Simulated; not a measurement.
# CrN2Cl2, B3LYP: a self-consistent calculation at fixed positions

Program: an electronic-structure code (development build), plane waves with its own PAW datasets. The cell is a known structure type with other elements put in, at an estimated volume. It was generated, and needn't be a real material.

## Input

Lengths are in Å, energies in eV and positions fractional. Keys for the starting density, mixing and convergence are left out.

```yaml
crystal:
  lattice:
    - [3.893095, 3.94582, 0.0]
    - [3.893095, -3.94582, 0.0]
    - [0.0, 0.0, -3.769596]
  atoms:
    - { symbol: Cr, position: [0.0, 0.0, 0.0], spin: 3.0 }
    - { symbol: "N", position: [0.25, 0.75, 0.0] }
    - { symbol: "N", position: [0.75, 0.25, 0.0] }
    - { symbol: Cl, position: [0.226, 0.226, 0.5] }
    - { symbol: Cl, position: [0.774, 0.774, 0.5] }
kpoints:
  mp_grid: { grid: [3, 3, 5], shift: [0, 0, 0] }
magnetization:
  spin_polarized: true
scf:
  occupations: { method: fermi_dirac }
hamiltonian:
  pseudopotentials: { kind: paw }
  xc: b3lyp
basis:
  ecutwfc: 420
```

## Result

- Free energy: -6319.9223 eV per cell, -1263.9845 eV per atom (its zero depends on the PAW datasets)
- Energy extrapolated to zero smearing: -6319.9223 eV per cell
- Valence electrons: 38
- k-points at the start of the run: 12
- Spin: collinear
- Total spin moment of the cell: about -2.0 μB

Electrons near each atom are the smooth valence density's integral over a sphere (radii in Å: Cr 1.40, N 1.02, Cl 1.28). The spheres may overlap, only waves up to 11 Å⁻¹ are summed, and the values aren't ionic charges. The spin moments are the program's own, from other spheres that don't overlap.

| Atom | Electrons | Spin moment, μB |
|---|---|---|
| Cr 1 | 13.21 | 2.52 |
| N 2 | 4.24 | -1.80 |
| N 3 | 4.24 | -1.80 |
| Cl 4 | 6.15 | -0.14 |
| Cl 5 | 6.15 | -0.14 |

Long-wave Fourier components of the smooth valence density, as its integral over the cell times exp(-iG·r), in electrons:

| h k l | d, Å | Re | Im |
|---|---|---|---|
| 1 0 0 | 5.543 | 13.7 | 0.00 |
| 0 1 0 | 5.543 | 13.7 | 0.00 |
| 1 -1 0 | 3.946 | 12.3 | 0.00 |
| 1 1 0 | 3.893 | 9.34 | 0.00 |
| 0 0 1 | 3.770 | 8.80 | 0.00 |
| 0 1 1 | 3.117 | 8.34 | 0.00 |
| 0 1 -1 | 3.117 | 8.34 | 0.00 |
| 1 0 1 | 3.117 | 8.34 | 0.00 |
| 1 0 -1 | 3.117 | 8.34 | 0.00 |
| 2 0 0 | 2.771 | -2.99 | 0.00 |
| 0 2 0 | 2.771 | -2.99 | 0.00 |
| 1 -1 1 | 2.726 | -3.18 | 0.00 |
| 1 -1 -1 | 2.726 | -3.18 | 0.00 |
| 1 1 1 | 2.708 | 20.3 | 0.00 |

This state isn't known to be the ground state. A hybrid can settle in a wrong state on a partly filled d or f shell, so these values are doubtful.
